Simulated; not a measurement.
# Ag4Cd4Hf4Au2, r2SCAN: a self-consistent calculation at fixed positions

Program: an electronic-structure code (development build), plane waves with its own PAW datasets. The cell is a stack of two films. It was generated, and needn't be a real material.

## Input

Lengths are in Å, energies in eV and positions fractional. Keys for the starting density, mixing and convergence are left out.

```yaml
crystal:
  lattice:
    - [3.252251, -0.026283, 0.036489]
    - [0.026283, -3.137452, -0.034998]
    - [0.289131, 0.277311, 25.264163]
  atoms:
    - { symbol: Ag, position: [0.300277, 0.498548, 0.096848] }
    - { symbol: Ag, position: [0.336196, 0.442599, 0.230853] }
    - { symbol: Ag, position: [0.344207, 0.479626, 0.359622] }
    - { symbol: Ag, position: [0.389947, 0.496336, 0.491151] }
    - { symbol: Cd, position: [0.860366, 0.048564, 0.032056] }
    - { symbol: Cd, position: [0.853341, 0.031074, 0.164721] }
    - { symbol: Cd, position: [0.877604, 0.997952, 0.299191] }
    - { symbol: Cd, position: [0.837484, 0.950263, 0.433251] }
    - { symbol: Hf, position: [0.126794, 0.562315, 0.650847] }
    - { symbol: Hf, position: [0.648093, 0.093651, 0.861092] }
    - { symbol: Hf, position: [0.685977, 0.07438, 0.728449] }
    - { symbol: Hf, position: [0.131048, 0.641384, 0.945421] }
    - { symbol: Au, position: [0.653581, 0.076057, 0.583399] }
    - { symbol: Au, position: [0.129871, 0.547044, 0.792122] }
kpoints:
  mp_grid: { grid: [6, 6, 1], shift: [0.5, 0.0, 0.0] }
magnetization:
  spin_polarized: false
scf:
  occupations: { method: fermi_dirac, width: 0.0573 }
  lower_state_search: "off"
hamiltonian:
  pseudopotentials: { kind: paw }
  xc: r2scan
basis:
  ecutwfc: 500
```

## Result

- Free energy: -152747.8910 eV per cell, -10910.5636 eV per atom (its zero depends on the PAW datasets)
- Energy extrapolated to zero smearing: -152747.8565 eV per cell
- Valence electrons: 298
- k-points at the start of the run: 18
- Spin: not polarised

Electrons near each atom are the smooth valence density's integral over a sphere (radii in Å: Ag 1.40, Cd 1.40, Hf 1.40, Au 1.40). The spheres may overlap, only waves up to 11 Å⁻¹ are summed, and the values aren't ionic charges.

| Atom | Electrons |
|---|---|
| Ag 1 | 18.24 |
| Ag 2 | 18.23 |
| Ag 3 | 18.23 |
| Ag 4 | 18.18 |
| Cd 5 | 19.00 |
| Cd 6 | 18.92 |
| Cd 7 | 18.95 |
| Cd 8 | 18.94 |
| Hf 9 | 24.11 |
| Hf 10 | 24.05 |
| Hf 11 | 24.23 |
| Hf 12 | 23.99 |
| Au 13 | 17.95 |
| Au 14 | 18.27 |

Long-wave Fourier components of the smooth valence density, as its integral over the cell times exp(-iG·r), in electrons:

| h k l | d, Å | Re | Im |
|---|---|---|---|
| 0 0 1 | 25.255 | 3.29 | 9.44 |
| 0 0 2 | 12.627 | -14.9 | 3.00 |
| 0 0 3 | 8.418 | 5.06 | -6.88 |
| 0 0 4 | 6.314 | -6.40 | 9.06 |
| 0 0 5 | 5.051 | -5.82 | -10.4 |
| 0 0 6 | 4.209 | 0.31 | 12.1 |
| 0 0 7 | 3.608 | -4.84 | -18.2 |
| 1 0 0 | 3.251 | 15.1 | 6.67 |
| 1 0 1 | 3.234 | 10.1 | -5.52 |
| 1 0 -1 | 3.215 | 31.3 | -0.42 |
| 1 0 2 | 3.166 | -2.88 | -11.9 |
| 0 0 8 | 3.157 | -2.17 | 17.5 |
| 0 1 0 | 3.137 | 4.87 | -8.53 |
| 1 0 -2 | 3.131 | 4.36 | -1.70 |

This state isn't known to be the ground state.
